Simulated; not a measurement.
# NiC2N2Se2, PBEsol: a self-consistent calculation at fixed positions

Program: an electronic-structure code (development build), plane waves with its own PAW datasets. The cell is a known structure type with other elements put in, then strained and with its atoms displaced. It was generated, and needn't be a real material.

## Input

Lengths are in Å, energies in eV and positions fractional. Keys for the starting density, mixing and convergence are left out.

```yaml
crystal:
  lattice:
    - [-0.009533, 4.043128, -0.039197]
    - [5.353778, -2.035123, -0.078843]
    - [1.811741, 0.058099, -6.336673]
  atoms:
    - { symbol: Ni, position: [0.991743, 0.009131, 0.998692] }
    - { symbol: C, position: [0.756778, 0.521622, 0.779394] }
    - { symbol: C, position: [0.24783, 0.462164, 0.219593] }
    - { symbol: "N", position: [0.874655, 0.733446, 0.804677] }
    - { symbol: "N", position: [0.08779, 0.26417, 0.186891] }
    - { symbol: Se, position: [0.633026, 0.248965, 0.71123] }
    - { symbol: Se, position: [0.387716, 0.778004, 0.258996] }
kpoints:
  mp_grid: { grid: [5, 4, 3], shift: [0.0, 0.5, 0.5] }
magnetization:
  spin_polarized: false
scf:
  occupations: { method: fermi_dirac }
  lower_state_search: "off"
hamiltonian:
  pseudopotentials: { kind: paw }
  xc: pbesol
basis:
  ecutwfc: 420
```

## Result

- Free energy: -17899.5664 eV per cell, -2557.0809 eV per atom (its zero depends on the PAW datasets)
- Energy extrapolated to zero smearing: -17899.4715 eV per cell
- Valence electrons: 68
- k-points at the start of the run: 30
- Spin: not polarised

Electrons near each atom are the smooth valence density's integral over a sphere (radii in Å: Ni 1.38, C 1.06, N 1.02, Se 1.40). The spheres may overlap, only waves up to 11 Å⁻¹ are summed, and the values aren't ionic charges.

| Atom | Electrons |
|---|---|
| Ni 1 | 17.16 |
| C 2 | 4.88 |
| C 3 | 4.75 |
| N 4 | 5.20 |
| N 5 | 5.28 |
| Se 6 | 15.43 |
| Se 7 | 15.18 |

Long-wave Fourier components of the smooth valence density, as its integral over the cell times exp(-iG·r), in electrons:

| h k l | d, Å | Re | Im |
|---|---|---|---|
| 0 0 1 | 6.301 | 17.0 | -0.12 |
| 0 1 0 | 5.116 | 11.4 | -1.41 |
| 0 1 1 | 4.702 | 31.3 | -0.95 |
| 1 -1 0 | 3.773 | 1.22 | 1.65 |
| 1 0 0 | 3.747 | 3.52 | 2.66 |
| 0 1 -1 | 3.502 | -2.19 | 3.13 |
| 1 0 1 | 3.414 | -6.36 | 0.19 |
| 1 -1 -1 | 3.373 | -7.12 | 2.32 |
| 0 0 2 | 3.151 | -16.5 | -4.05 |
| 0 1 2 | 3.121 | 5.16 | -1.43 |
| 1 -1 1 | 3.116 | 41.5 | 4.11 |
| 1 0 -1 | 3.056 | 41.0 | -1.66 |
| 0 2 1 | 2.656 | 20.3 | -1.66 |
| 1 1 1 | 2.626 | -6.35 | 0.35 |

This state isn't known to be the ground state.
